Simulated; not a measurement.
# Cs2S4Ag6, r2SCAN: a self-consistent calculation at fixed positions

Program: an electronic-structure code (development build), plane waves with its own PAW datasets. The cell is strained, with displaced atoms. It was generated, and needn't be a real material.

## Input

Lengths are in Å, energies in eV and positions fractional. Keys for the starting density, mixing and convergence are left out.

```yaml
crystal:
  lattice:
    - [0.047409, 4.269027, 0.078237]
    - [8.175106, -2.04586, 0.049916]
    - [3.466062, -0.111068, -7.988885]
  atoms:
    - { symbol: Cs, position: [0.129904, 0.286142, 0.959047] }
    - { symbol: Cs, position: [0.918787, 0.721755, 0.088178] }
    - { symbol: S, position: [0.112205, 0.362318, 0.350343] }
    - { symbol: S, position: [0.815762, 0.601656, 0.677403] }
    - { symbol: Ag, position: [0.557994, 0.173807, 0.344748] }
    - { symbol: Ag, position: [0.373068, 0.779524, 0.673117] }
    - { symbol: Ag, position: [0.670015, 0.349992, 0.554459] }
    - { symbol: Ag, position: [0.288395, 0.601479, 0.453187] }
    - { symbol: Ag, position: [0.055915, 0.081621, 0.60502] }
    - { symbol: Ag, position: [0.997758, 0.90166, 0.397777] }
    - { symbol: S, position: [0.508128, 0.038845, 0.761772] }
    - { symbol: S, position: [0.429534, 0.954192, 0.253366] }
kpoints:
  mp_grid: { grid: [4, 3, 3], shift: [0.5, 0.0, 0.0] }
magnetization:
  spin_polarized: false
scf:
  occupations: { method: fermi_dirac }
  lower_state_search: "off"
hamiltonian:
  pseudopotentials: { kind: paw }
  xc: r2scan
basis:
  ecutwfc: 500
```

## Result

- Free energy: -60623.0780 eV per cell, -5051.9232 eV per atom (its zero depends on the PAW datasets)
- Energy extrapolated to zero smearing: -60623.0777 eV per cell
- Valence electrons: 156
- k-points at the start of the run: 18
- Spin: not polarised

Electrons near each atom are the smooth valence density's integral over a sphere (radii in Å: Cs 1.40, S 1.32, Ag 1.40). The spheres may overlap, only waves up to 11 Å⁻¹ are summed, and the values aren't ionic charges.

| Atom | Electrons |
|---|---|
| Cs 1 | 6.69 |
| Cs 2 | 6.71 |
| S 3 | 5.42 |
| S 4 | 5.32 |
| Ag 5 | 18.28 |
| Ag 6 | 18.11 |
| Ag 7 | 18.15 |
| Ag 8 | 18.09 |
| Ag 9 | 18.24 |
| Ag 10 | 18.38 |
| S 11 | 5.43 |
| S 12 | 5.72 |

Long-wave Fourier components of the smooth valence density, as the integral over the cell of the density times exp(-iG·r), in electrons:

| h k l | d, Å | Re | Im |
|---|---|---|---|
| 0 0 1 | 8.022 | -72.1 | 0.58 |
| 0 1 0 | 7.553 | 16.3 | -1.11 |
| 0 1 1 | 7.029 | -11.6 | -0.26 |
| 0 1 -1 | 4.668 | 2.50 | 5.40 |
| 0 1 2 | 4.302 | -12.8 | -4.53 |
| 1 0 0 | 4.143 | -1.67 | -13.5 |
| 0 2 1 | 4.083 | -4.97 | -0.03 |
| 1 -1 0 | 4.069 | -11.4 | -9.36 |
| 0 0 2 | 4.011 | 12.6 | -0.22 |
| 1 -1 -1 | 3.852 | 15.1 | 5.31 |
| 1 0 1 | 3.793 | 6.98 | 4.00 |
| 0 2 0 | 3.777 | -10.9 | -4.60 |
| 1 0 -1 | 3.579 | -0.40 | 7.67 |
| 0 2 2 | 3.514 | 1.46 | 9.35 |

This state isn't known to be the ground state.
